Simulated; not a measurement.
# Ge8Ni4VTb3, PBE +U: a self-consistent calculation at fixed positions

Program: an electronic-structure code (development build), plane waves with its own PAW datasets. The cell is a crystal's, with a point defect. It was generated, and needn't be a real material.

## Input

Lengths are in Å, energies in eV and positions fractional. Keys for the starting density, mixing and convergence are left out.

```yaml
crystal:
  lattice:
    - [3.972801, 0.006973, -0.000153]
    - [1.972666, -7.976074, -3.946884]
    - [0.0003, -0.020036, -7.85296]
  atoms:
    - { symbol: Ge, position: [0.443605, 0.093133, 0.330445] }
    - { symbol: Ge, position: [0.439986, 0.094908, 0.830507] }
    - { symbol: Ge, position: [0.559034, 0.913562, 0.169542] }
    - { symbol: Ge, position: [0.551977, 0.901531, 0.672958] }
    - { symbol: Ge, position: [0.753156, 0.507153, 0.131835] }
    - { symbol: Ge, position: [0.767397, 0.512778, 0.627276] }
    - { symbol: Ge, position: [0.257789, 0.488475, 0.377714] }
    - { symbol: Ge, position: [0.263438, 0.500531, 0.883602] }
    - { symbol: Ni, position: [0.322715, 0.363459, 0.178647], spin: 2.0 }
    - { symbol: Ni, position: [0.321004, 0.371305, 0.695533], spin: 2.0 }
    - { symbol: Ni, position: [0.676499, 0.623388, 0.320712], spin: 2.0 }
    - { symbol: Ni, position: [0.678946, 0.630094, 0.811719], spin: 2.0 }
    - { symbol: V, position: [0.10942, 0.789684, 0.47274], spin: 2.0 }
    - { symbol: Tb, position: [0.105461, 0.78245, 0.989335], spin: -6.0 }
    - { symbol: Tb, position: [0.91071, 0.207117, 0.017463], spin: -6.0 }
    - { symbol: Tb, position: [0.891534, 0.201667, 0.522964], spin: -6.0 }
kpoints:
  mp_grid: { grid: [5, 3, 3], shift: [0.0, 0.5, 0.5] }
magnetization:
  spin_polarized: true
scf:
  occupations: { method: fermi_dirac, width: 0.023 }
hamiltonian:
  pseudopotentials: { kind: paw }
  xc: pbe
  hubbard:
    sites:
      - { species: Ni, l: d, u_eff: 3.37 }
      - { species: Tb, l: f, u_eff: 5.87 }
      - { species: V, l: d, u_eff: 5.23 }
    projectors: all-electron-ortho-atomic
basis:
  ecutwfc: 420
```

## Result

- Free energy: -90456.4392 eV per cell, -5653.5275 eV per atom (its zero depends on the PAW datasets)
- Energy extrapolated to zero smearing: -90456.4335 eV per cell
- Valence electrons: 254
- k-points at the start of the run: 23
- Spin: collinear

Electrons near each atom are the smooth valence density's integral over a sphere (radii in Å: Ge 1.40, Ni 1.38, V 1.40, Tb 1.40). The spheres may overlap, only waves up to 11 Å⁻¹ are summed, and the values aren't ionic charges. The spin moments are the program's own, from other spheres that don't overlap.

| Atom | Electrons | Spin moment, μB |
|---|---|---|
| Ge 1 | 13.41 | 0.00 |
| Ge 2 | 13.40 | 0.01 |
| Ge 3 | 13.31 | 0.00 |
| Ge 4 | 13.34 | 0.00 |
| Ge 5 | 13.66 | 0.01 |
| Ge 6 | 13.70 | -0.01 |
| Ge 7 | 13.58 | 0.00 |
| Ge 8 | 13.81 | 0.00 |
| Ni 9 | 18.64 | 0.00 |
| Ni 10 | 18.48 | 0.01 |
| Ni 11 | 18.57 | -0.01 |
| Ni 12 | 18.65 | -0.01 |
| V 13 | 11.65 | 2.73 |
| Tb 14 | 16.83 | -6.06 |
| Tb 15 | 16.83 | -6.05 |
| Tb 16 | 16.82 | -6.06 |

Long-wave Fourier components of the smooth valence density, as its integral over the cell times exp(-iG·r), in electrons:

| h k l | d, Å | Re | Im |
|---|---|---|---|
| 0 1 0 | 7.969 | -39.6 | -5.08 |
| 0 1 1 | 7.059 | -0.74 | 2.61 |
| 0 0 1 | 7.030 | 6.55 | 0.33 |
| 0 2 1 | 4.411 | -3.88 | 1.52 |
| 0 1 -1 | 4.390 | 1.21 | 3.21 |
| 0 2 0 | 3.985 | 13.0 | -6.46 |
| 0 1 2 | 3.926 | 0.10 | -4.37 |
| 1 0 0 | 3.858 | -27.3 | 0.89 |
| 1 1 0 | 3.852 | -26.6 | -2.55 |
| 1 1 1 | 3.545 | 2.90 | 3.59 |
| 1 0 -1 | 3.545 | 2.96 | -5.45 |
| 0 2 2 | 3.529 | 18.9 | -2.48 |
| 0 0 2 | 3.515 | -16.6 | -0.49 |
| 1 -1 -1 | 3.245 | 2.19 | -2.22 |

This state isn't known to be the ground state. An open f shell has many self-consistent states, and a run often ends in a higher one.
